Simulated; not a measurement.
# NaCa7F16, PBE: a self-consistent calculation at fixed positions

Program: an electronic-structure code (development build), plane waves with its own PAW datasets. The cell is a crystal's, with a point defect. It was generated, and needn't be a real material.

## Input

Lengths are in Å, energies in eV and positions fractional. Keys for the starting density, mixing and convergence are left out.

```yaml
crystal:
  lattice:
    - [0.0, 5.51006521, 5.51006521]
    - [5.51006521, 0.0, 5.51006521]
    - [5.51006521, 5.51006521, 0.0]
  atoms:
    - { symbol: Na, position: [0.0, 0.0, 0.0] }
    - { symbol: Ca, position: [0.0, 0.0, 0.5] }
    - { symbol: Ca, position: [0.0, 0.5, 0.0] }
    - { symbol: Ca, position: [0.0, 0.5, 0.5] }
    - { symbol: Ca, position: [0.5, 0.0, 0.0] }
    - { symbol: Ca, position: [0.5, 0.0, 0.5] }
    - { symbol: Ca, position: [0.5, 0.5, 0.0] }
    - { symbol: Ca, position: [0.5, 0.5, 0.5] }
    - { symbol: F, position: [0.129500599, 0.129500599, 0.129500599], spin: 0.125 }
    - { symbol: F, position: [0.129500599, 0.129500599, 0.611498204], spin: 0.125 }
    - { symbol: F, position: [0.129500599, 0.611498204, 0.129500599], spin: 0.125 }
    - { symbol: F, position: [0.125, 0.625, 0.625] }
    - { symbol: F, position: [0.611498204, 0.129500599, 0.129500599], spin: 0.125 }
    - { symbol: F, position: [0.625, 0.125, 0.625] }
    - { symbol: F, position: [0.625, 0.625, 0.125] }
    - { symbol: F, position: [0.625, 0.625, 0.625] }
    - { symbol: F, position: [0.375, 0.375, 0.375] }
    - { symbol: F, position: [0.375, 0.375, 0.875] }
    - { symbol: F, position: [0.375, 0.875, 0.375] }
    - { symbol: F, position: [0.388501796, 0.870499401, 0.870499401], spin: 0.125 }
    - { symbol: F, position: [0.875, 0.375, 0.375] }
    - { symbol: F, position: [0.870499401, 0.388501796, 0.870499401], spin: 0.125 }
    - { symbol: F, position: [0.870499401, 0.870499401, 0.388501796], spin: 0.125 }
    - { symbol: F, position: [0.870499401, 0.870499401, 0.870499401], spin: 0.125 }
kpoints:
  mp_grid: { grid: [3, 3, 3], shift: [0.0, 0.0, 0.0] }
magnetization:
  spin_polarized: true
scf:
  occupations: { method: gaussian, width: 0.0133 }
hamiltonian:
  pseudopotentials: { kind: paw }
  xc: pbe
basis:
  ecutwfc: 420
```

## Result

- Free energy: -27181.2380 eV per cell, -1132.5516 eV per atom (its zero depends on the PAW datasets)
- Energy extrapolated to zero smearing: -27181.2372 eV per cell
- Valence electrons: 191
- k-points at the start of the run: 4
- Spin: collinear
- Total spin moment of the cell: about 0.3 μB

Electrons near each atom are the smooth valence density's integral over a sphere (radii in Å: Na 1.40, Ca 1.40, F 0.96). The spheres may overlap, only waves up to 11 Å⁻¹ are summed, and the values aren't ionic charges. The spin moments are the program's own, from other spheres that don't overlap.

| Atom | Electrons | Spin moment, μB |
|---|---|---|
| Na 1 | 8.27 | 0.00 |
| Ca 2 | 8.50 | 0.00 |
| Ca 3 | 8.50 | 0.00 |
| Ca 4 | 8.50 | 0.00 |
| Ca 5 | 8.50 | 0.00 |
| Ca 6 | 8.50 | 0.00 |
| Ca 7 | 8.50 | 0.00 |
| Ca 8 | 8.48 | 0.00 |
| F 9 | 6.69 | 0.03 |
| F 10 | 6.69 | 0.03 |
| F 11 | 6.69 | 0.03 |
| F 12 | 6.72 | 0.01 |
| F 13 | 6.69 | 0.03 |
| F 14 | 6.72 | 0.01 |
| F 15 | 6.72 | 0.01 |
| F 16 | 6.72 | 0.01 |
| F 17 | 6.72 | 0.01 |
| F 18 | 6.72 | 0.01 |
| F 19 | 6.72 | 0.01 |
| F 20 | 6.69 | 0.03 |
| F 21 | 6.72 | 0.01 |
| F 22 | 6.69 | 0.03 |
| F 23 | 6.69 | 0.03 |
| F 24 | 6.69 | 0.03 |

Long-wave Fourier components of the smooth valence density, as its integral over the cell times exp(-iG·r), in electrons:

| h k l | d, Å | Re | Im |
|---|---|---|---|
| 1 1 1 | 6.362 | -1.74 | 0.00 |
| 0 0 1 | 6.362 | -1.74 | 0.00 |
| 0 1 0 | 6.362 | -1.74 | 0.00 |
| 1 0 0 | 6.362 | -1.74 | 0.00 |
| 0 1 1 | 5.510 | -3.02 | 0.00 |
| 1 0 1 | 5.510 | -3.02 | 0.00 |
| 1 1 0 | 5.510 | -3.02 | 0.00 |
| 1 2 1 | 3.896 | 0.71 | 0.00 |
| 2 1 1 | 3.896 | 0.71 | 0.00 |
| 0 1 -1 | 3.896 | 0.71 | 0.00 |
| 1 0 -1 | 3.896 | 0.71 | 0.00 |
| 1 1 2 | 3.896 | 0.71 | 0.00 |
| 1 -1 0 | 3.896 | 0.71 | 0.00 |
| 0 1 2 | 3.323 | 0.51 | 0.00 |

This state isn't known to be the ground state.
